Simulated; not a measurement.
# ReSi6Sr2Zn, r2SCAN: a self-consistent calculation at fixed positions

Program: an electronic-structure code (development build), plane waves with its own PAW datasets. The cell is a known structure type with other elements put in, at an estimated volume. It was generated, and needn't be a real material.

## Input

Lengths are in Å, energies in eV and positions fractional. Keys for the starting density, mixing and convergence are left out.

```yaml
crystal:
  lattice:
    - [0.0, 6.144734, 0.0]
    - [6.144734, 0.0, 0.0]
    - [3.072367, 3.072367, -4.40893]
  atoms:
    - { symbol: Re, position: [0.5, 0.5, 0.0] }
    - { symbol: Si, position: [0.257, 0.257, 0.486] }
    - { symbol: Si, position: [0.743, 0.743, 0.514] }
    - { symbol: Si, position: [0.2238, 0.2934, 0.0] }
    - { symbol: Si, position: [0.2934, 0.7762, 0.0] }
    - { symbol: Si, position: [0.7762, 0.7066, 0.0] }
    - { symbol: Si, position: [0.7066, 0.2238, 0.0] }
    - { symbol: Sr, position: [0.75, 0.25, 0.5] }
    - { symbol: Sr, position: [0.25, 0.75, 0.5] }
    - { symbol: Zn, position: [0.0, 0.0, 0.0] }
kpoints:
  mp_grid: { grid: [4, 4, 4], shift: [0.0, 0.0, 0.0] }
magnetization:
  spin_polarized: false
scf:
  occupations: { method: gaussian, width: 0.1046 }
  lower_state_search: "off"
hamiltonian:
  pseudopotentials: { kind: paw }
  xc: r2scan
basis:
  ecutwfc: 500
```

## Result

- Free energy: -25142.0363 eV per cell, -2514.2036 eV per atom (its zero depends on the PAW datasets)
- Energy extrapolated to zero smearing: -25142.0207 eV per cell
- Valence electrons: 71
- k-points at the start of the run: 14
- Spin: not polarised

Electrons near each atom are the smooth valence density's integral over a sphere (radii in Å: Re 1.40, Si 1.40, Sr 1.40, Zn 1.40). The spheres may overlap, only waves up to 11 Å⁻¹ are summed, and the values aren't ionic charges.

| Atom | Electrons |
|---|---|
| Re 1 | 15.37 |
| Si 2 | 3.82 |
| Si 3 | 3.82 |
| Si 4 | 3.85 |
| Si 5 | 3.85 |
| Si 6 | 3.85 |
| Si 7 | 3.85 |
| Sr 8 | 8.29 |
| Sr 9 | 8.29 |
| Zn 10 | 12.29 |

Long-wave Fourier components of the smooth valence density, as its integral over the cell times exp(-iG·r), in electrons:

| h k l | d, Å | Re | Im |
|---|---|---|---|
| 0 1 0 | 5.041 | -2.41 | 0.00 |
| 0 1 1 | 5.041 | -2.41 | 0.00 |
| 1 0 0 | 5.041 | -2.41 | 0.00 |
| 1 0 1 | 5.041 | -2.41 | 0.00 |
| 0 0 1 | 4.409 | 12.5 | 0.00 |
| 1 1 1 | 4.345 | 12.0 | 0.00 |
| 1 -1 0 | 4.345 | 12.0 | 0.00 |
| 1 1 0 | 3.095 | 24.3 | 0.00 |
| 1 1 2 | 3.095 | 24.3 | 0.00 |
| 1 -1 1 | 3.095 | 24.3 | 0.00 |
| 1 -1 -1 | 3.095 | 24.3 | 0.00 |
| 0 2 1 | 3.072 | 24.9 | 0.00 |
| 2 0 1 | 3.072 | 24.9 | 0.00 |
| 0 1 2 | 2.651 | 0.52 | 0.00 |

This state isn't known to be the ground state.
